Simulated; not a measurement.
# CsO8Se2Au, a composed functional: a self-consistent calculation at fixed positions

Program: an electronic-structure code (development build), plane waves with its own PAW datasets. The cell is a known structure type with other elements put in, then strained and with its atoms displaced. It was generated, and needn't be a real material.

## Input

Lengths are in Å, energies in eV and positions fractional. Keys for the starting density, mixing and convergence are left out.

```yaml
crystal:
  lattice:
    - [4.496668, 0.021929, -0.103451]
    - [1.522003, 4.983807, 0.038371]
    - [0.057062, 2.338637, 8.960972]
  atoms:
    - { symbol: Cs, position: [0.995497, 0.483901, 0.001906] }
    - { symbol: O, position: [0.292184, 0.962919, 0.852574] }
    - { symbol: O, position: [0.681551, 0.042889, 0.141267] }
    - { symbol: O, position: [0.200813, 0.253077, 0.584667] }
    - { symbol: O, position: [0.776415, 0.774208, 0.405554] }
    - { symbol: O, position: [0.530769, 0.349891, 0.761182] }
    - { symbol: O, position: [0.456341, 0.624075, 0.244225] }
    - { symbol: Se, position: [0.451749, 0.114852, 0.736302] }
    - { symbol: Se, position: [0.545611, 0.878653, 0.273764] }
    - { symbol: O, position: [0.251906, 0.095389, 0.307209] }
    - { symbol: O, position: [0.738943, 0.92055, 0.689332] }
    - { symbol: Au, position: [0.991547, 0.982613, 0.499624] }
kpoints:
  mp_grid: { grid: [4, 4, 2], shift: [0.5, 0.0, 0.5] }
magnetization:
  spin_polarized: false
scf:
  occupations: { method: fermi_dirac, width: 0.018 }
  lower_state_search: "off"
hamiltonian:
  pseudopotentials: { kind: paw }
  xc: { exchange: r2scan, correlation: pbe }
basis:
  ecutwfc: 500
```

## Result

- Free energy: -34335.5458 eV per cell, -2861.2955 eV per atom (its zero depends on the PAW datasets)
- Energy extrapolated to zero smearing: -34335.5458 eV per cell
- Valence electrons: 108
- k-points at the start of the run: 16
- Spin: not polarised

Electrons near each atom are the smooth valence density's integral over a sphere (radii in Å: Cs 1.40, O 0.95, Se 1.40, Au 1.40). The spheres may overlap, only waves up to 11 Å⁻¹ are summed, and the values aren't ionic charges.

| Atom | Electrons |
|---|---|
| Cs 1 | 6.72 |
| O 2 | 6.05 |
| O 3 | 5.94 |
| O 4 | 5.80 |
| O 5 | 6.19 |
| O 6 | 6.18 |
| O 7 | 5.88 |
| Se 8 | 20.60 |
| Se 9 | 20.30 |
| O 10 | 5.94 |
| O 11 | 6.02 |
| Au 12 | 17.69 |

Long-wave Fourier components of the smooth valence density, as its integral over the cell times exp(-iG·r), in electrons:

| h k l | d, Å | Re | Im |
|---|---|---|---|
| 0 0 1 | 8.925 | -19.7 | -0.26 |
| 0 1 0 | 4.796 | 42.0 | 0.15 |
| 0 1 1 | 4.792 | 3.38 | -1.76 |
| 0 0 2 | 4.462 | -21.1 | 1.84 |
| 1 0 0 | 4.276 | -16.3 | 0.16 |
| 1 0 -1 | 4.010 | -19.3 | -1.35 |
| 1 1 0 | 3.837 | -20.4 | 2.22 |
| 0 1 -1 | 3.821 | -39.9 | -3.37 |
| 0 1 2 | 3.814 | -20.6 | 2.59 |
| 1 0 1 | 3.719 | -3.28 | -0.46 |
| 1 1 1 | 3.700 | -19.2 | -2.43 |
| 1 1 -1 | 3.373 | 9.16 | -1.93 |
| 1 0 -2 | 3.248 | 42.1 | 2.72 |
| 1 1 2 | 3.111 | 33.1 | 0.85 |

This state isn't known to be the ground state.
